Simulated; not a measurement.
# I6Cs2Te, PBEsol: a self-consistent calculation at fixed positions

Program: an electronic-structure code (development build), plane waves with its own PAW datasets. The cell is strained, with displaced atoms. It was generated, and needn't be a real material.

## Input

Lengths are in Å, energies in eV and positions fractional. Keys for the starting density, mixing and convergence are left out.

```yaml
crystal:
  lattice:
    - [-0.108331, 6.255964, 5.777221]
    - [5.954083, -0.074198, 5.743088]
    - [5.724108, 5.991857, 0.155776]
  atoms:
    - { symbol: I, position: [0.746349, 0.279136, 0.248055] }
    - { symbol: I, position: [0.273631, 0.723732, 0.255828] }
    - { symbol: I, position: [0.242759, 0.747019, 0.760762] }
    - { symbol: I, position: [0.767128, 0.207405, 0.755635] }
    - { symbol: I, position: [0.249664, 0.263423, 0.733533] }
    - { symbol: I, position: [0.744839, 0.738496, 0.260424] }
    - { symbol: Cs, position: [0.263, 0.223649, 0.259166] }
    - { symbol: Cs, position: [0.746466, 0.752735, 0.720702] }
    - { symbol: Te, position: [0.992378, 0.986468, 0.989935] }
kpoints:
  mp_grid: { grid: [3, 3, 3], shift: [0.0, 0.0, 0.0] }
magnetization:
  spin_polarized: false
scf:
  occupations: { method: fermi_dirac }
  lower_state_search: "off"
hamiltonian:
  pseudopotentials: { kind: paw }
  xc: pbesol
basis:
  ecutwfc: 420
```

## Result

- Free energy: -62673.6311 eV per cell, -6963.7368 eV per atom (its zero depends on the PAW datasets)
- Energy extrapolated to zero smearing: -62673.6278 eV per cell
- Valence electrons: 136
- k-points at the start of the run: 14
- Spin: not polarised

Electrons near each atom are the smooth valence density's integral over a sphere (radii in Å: I 1.40, Cs 1.40, Te 1.40). The spheres may overlap, only waves up to 11 Å⁻¹ are summed, and the values aren't ionic charges.

| Atom | Electrons |
|---|---|
| I 1 | 15.04 |
| I 2 | 15.04 |
| I 3 | 15.08 |
| I 4 | 15.06 |
| I 5 | 15.04 |
| I 6 | 15.08 |
| Cs 7 | 6.66 |
| Cs 8 | 6.67 |
| Te 9 | 13.86 |

Long-wave Fourier components of the smooth valence density, as the integral over the cell of the density times exp(-iG·r), in electrons:

| h k l | d, Å | Re | Im |
|---|---|---|---|
| 1 0 0 | 6.958 | 12.6 | 0.70 |
| 0 1 0 | 6.912 | 11.4 | 1.84 |
| 1 1 1 | 6.812 | 10.2 | 2.56 |
| 0 0 1 | 6.570 | 10.8 | 0.51 |
| 1 0 1 | 6.151 | 30.3 | 7.18 |
| 0 1 1 | 5.885 | 29.4 | 9.04 |
| 1 1 0 | 5.679 | 29.1 | 2.02 |
| 1 -1 0 | 4.378 | -2.54 | 4.89 |
| 2 1 1 | 4.243 | -4.58 | 3.27 |
| 1 1 2 | 4.137 | -4.89 | 8.01 |
| 1 2 1 | 4.133 | -5.22 | 14.9 |
| 0 1 -1 | 4.106 | -3.65 | -6.67 |
| 1 0 -1 | 4.042 | -4.31 | -4.85 |
| 2 0 1 | 3.753 | 14.5 | 1.55 |

This state isn't known to be the ground state.
